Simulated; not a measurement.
# I4Tl2Ag2S, r2SCAN: a self-consistent calculation at fixed positions

Program: an electronic-structure code (development build), plane waves with its own PAW datasets. The cell is a crystal's, with a point defect. It was generated, and needn't be a real material.

## Input

Lengths are in Å, energies in eV and positions fractional. Keys for the starting density, mixing and convergence are left out.

```yaml
crystal:
  lattice:
    - [-4.238763, 4.296212, 3.901748]
    - [4.277635, -4.244329, 3.887581]
    - [4.159036, 4.164601, -3.845258]
  atoms:
    - { symbol: I, position: [0.700146, 0.218234, 0.869305] }
    - { symbol: I, position: [0.170258, 0.349672, 0.504822] }
    - { symbol: I, position: [0.34365, 0.830025, 0.128574] }
    - { symbol: I, position: [0.804852, 0.708103, 0.470219] }
    - { symbol: Tl, position: [0.24837, 0.223744, 0.007115] }
    - { symbol: Tl, position: [0.702093, 0.721041, 0.990316] }
    - { symbol: Ag, position: [0.272997, 0.796122, 0.494616] }
    - { symbol: Ag, position: [0.733763, 0.27968, 0.53666] }
    - { symbol: S, position: [0.252487, 0.054503, 0.642554] }
kpoints:
  mp_grid: { grid: [3, 3, 3], shift: [0.5, 0.5, 0.0] }
magnetization:
  spin_polarized: false
scf:
  occupations: { method: cold, width: 0.2793 }
  lower_state_search: "off"
hamiltonian:
  pseudopotentials: { kind: paw }
  xc: r2scan
basis:
  ecutwfc: 500
```

## Result

- Free energy: -69141.4008 eV per cell, -7682.3779 eV per atom (its zero depends on the PAW datasets)
- Energy extrapolated to zero smearing: -69141.3991 eV per cell
- Valence electrons: 138
- k-points at the start of the run: 14
- Spin: not polarised

Electrons near each atom are the smooth valence density's integral over a sphere (radii in Å: I 1.40, Tl 1.40, Ag 1.40, S 1.32). The spheres may overlap, only waves up to 11 Å⁻¹ are summed, and the values aren't ionic charges.

| Atom | Electrons |
|---|---|
| I 1 | 15.14 |
| I 2 | 15.10 |
| I 3 | 15.11 |
| I 4 | 15.09 |
| Tl 5 | 11.26 |
| Tl 6 | 11.16 |
| Ag 7 | 18.57 |
| Ag 8 | 17.97 |
| S 9 | 6.03 |

Long-wave Fourier components of the smooth valence density, as its integral over the cell times exp(-iG·r), in electrons:

| h k l | d, Å | Re | Im |
|---|---|---|---|
| 1 -1 0 | 6.030 | -21.0 | -7.76 |
| 0 0 1 | 5.917 | -23.9 | 5.03 |
| 1 0 0 | 5.769 | -7.85 | -2.69 |
| 0 1 0 | 5.752 | 3.56 | -1.28 |
| 1 0 -1 | 5.693 | -1.64 | 1.84 |
| 0 1 -1 | 5.692 | -12.6 | -1.85 |
| 1 -1 1 | 4.230 | 17.2 | 0.21 |
| 1 -1 -1 | 4.218 | 9.42 | 7.42 |
| 1 1 -1 | 3.894 | 1.46 | -9.40 |
| 2 -1 0 | 3.433 | 29.8 | 5.11 |
| 1 -2 0 | 3.422 | -20.8 | -12.8 |
| 2 -1 -1 | 3.413 | -37.7 | -4.91 |
| 1 -2 1 | 3.412 | 36.4 | 16.2 |
| 1 0 1 | 3.403 | -28.7 | 3.10 |

This state isn't known to be the ground state.
